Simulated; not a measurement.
# Nb4Ir4Ge4, r2SCAN: a self-consistent calculation at fixed positions

Program: an electronic-structure code (development build), plane waves with its own PAW datasets. The cell is strained, with displaced atoms. It was generated, and needn't be a real material.

## Input

Lengths are in Å, energies in eV and positions fractional. Keys for the starting density, mixing and convergence are left out.

```yaml
crystal:
  lattice:
    - [6.496137, -0.055577, -0.052129]
    - [-0.033512, 3.9591, -0.037811]
    - [-0.059852, -0.071997, 7.469972]
  atoms:
    - { symbol: Nb, position: [0.980908, 0.240893, 0.685973] }
    - { symbol: Nb, position: [0.551222, 0.801978, 0.170939] }
    - { symbol: Nb, position: [0.52428, 0.249929, 0.844315] }
    - { symbol: Nb, position: [0.014129, 0.734436, 0.326773] }
    - { symbol: Ir, position: [0.375921, 0.253243, 0.451589] }
    - { symbol: Ir, position: [0.154799, 0.785089, 0.925732] }
    - { symbol: Ir, position: [0.853938, 0.243132, 0.069764] }
    - { symbol: Ir, position: [0.650529, 0.70359, 0.582206] }
    - { symbol: Ge, position: [0.716506, 0.247186, 0.372156] }
    - { symbol: Ge, position: [0.778725, 0.716281, 0.887543] }
    - { symbol: Ge, position: [0.227659, 0.236608, 0.106298] }
    - { symbol: Ge, position: [0.277014, 0.726256, 0.645131] }
kpoints:
  mp_grid: { grid: [3, 5, 3], shift: [0.0, 0.0, 0.5] }
magnetization:
  spin_polarized: false
scf:
  occupations: { method: gaussian, width: 0.1019 }
  lower_state_search: "off"
hamiltonian:
  pseudopotentials: { kind: paw }
  xc: r2scan
basis:
  ecutwfc: 500
```

## Result

- Free energy: -83265.1960 eV per cell, -6938.7663 eV per atom (its zero depends on the PAW datasets)
- Energy extrapolated to zero smearing: -83265.1840 eV per cell
- Valence electrons: 176
- k-points at the start of the run: 23
- Spin: not polarised

Electrons near each atom are the smooth valence density's integral over a sphere (radii in Å: Nb 1.40, Ir 1.40, Ge 1.40). The spheres may overlap, only waves up to 11 Å⁻¹ are summed, and the values aren't ionic charges.

| Atom | Electrons |
|---|---|
| Nb 1 | 11.17 |
| Nb 2 | 11.33 |
| Nb 3 | 11.35 |
| Nb 4 | 11.08 |
| Ir 5 | 16.19 |
| Ir 6 | 16.44 |
| Ir 7 | 16.42 |
| Ir 8 | 16.27 |
| Ge 9 | 13.81 |
| Ge 10 | 13.95 |
| Ge 11 | 13.58 |
| Ge 12 | 13.71 |

Long-wave Fourier components of the smooth valence density, as the integral over the cell of the density times exp(-iG·r), in electrons:

| h k l | d, Å | Re | Im |
|---|---|---|---|
| 0 0 1 | 7.468 | 4.75 | 4.55 |
| 1 0 0 | 6.495 | -2.11 | 6.52 |
| 1 0 -1 | 4.941 | 14.6 | 0.41 |
| 1 0 1 | 4.862 | 22.0 | 0.22 |
| 0 1 0 | 3.958 | -0.94 | -1.63 |
| 0 0 2 | 3.734 | 13.7 | -0.91 |
| 0 1 -1 | 3.526 | 27.5 | 5.32 |
| 0 1 1 | 3.470 | -13.4 | -4.97 |
| 1 -1 0 | 3.406 | -0.86 | -7.08 |
| 1 1 0 | 3.354 | 2.83 | -1.95 |
| 1 0 -2 | 3.260 | 8.14 | -2.90 |
| 2 0 0 | 3.247 | -20.9 | -5.29 |
| 1 0 2 | 3.215 | -14.8 | -1.44 |
| 1 -1 1 | 3.109 | -0.94 | 2.15 |

This state isn't known to be the ground state.
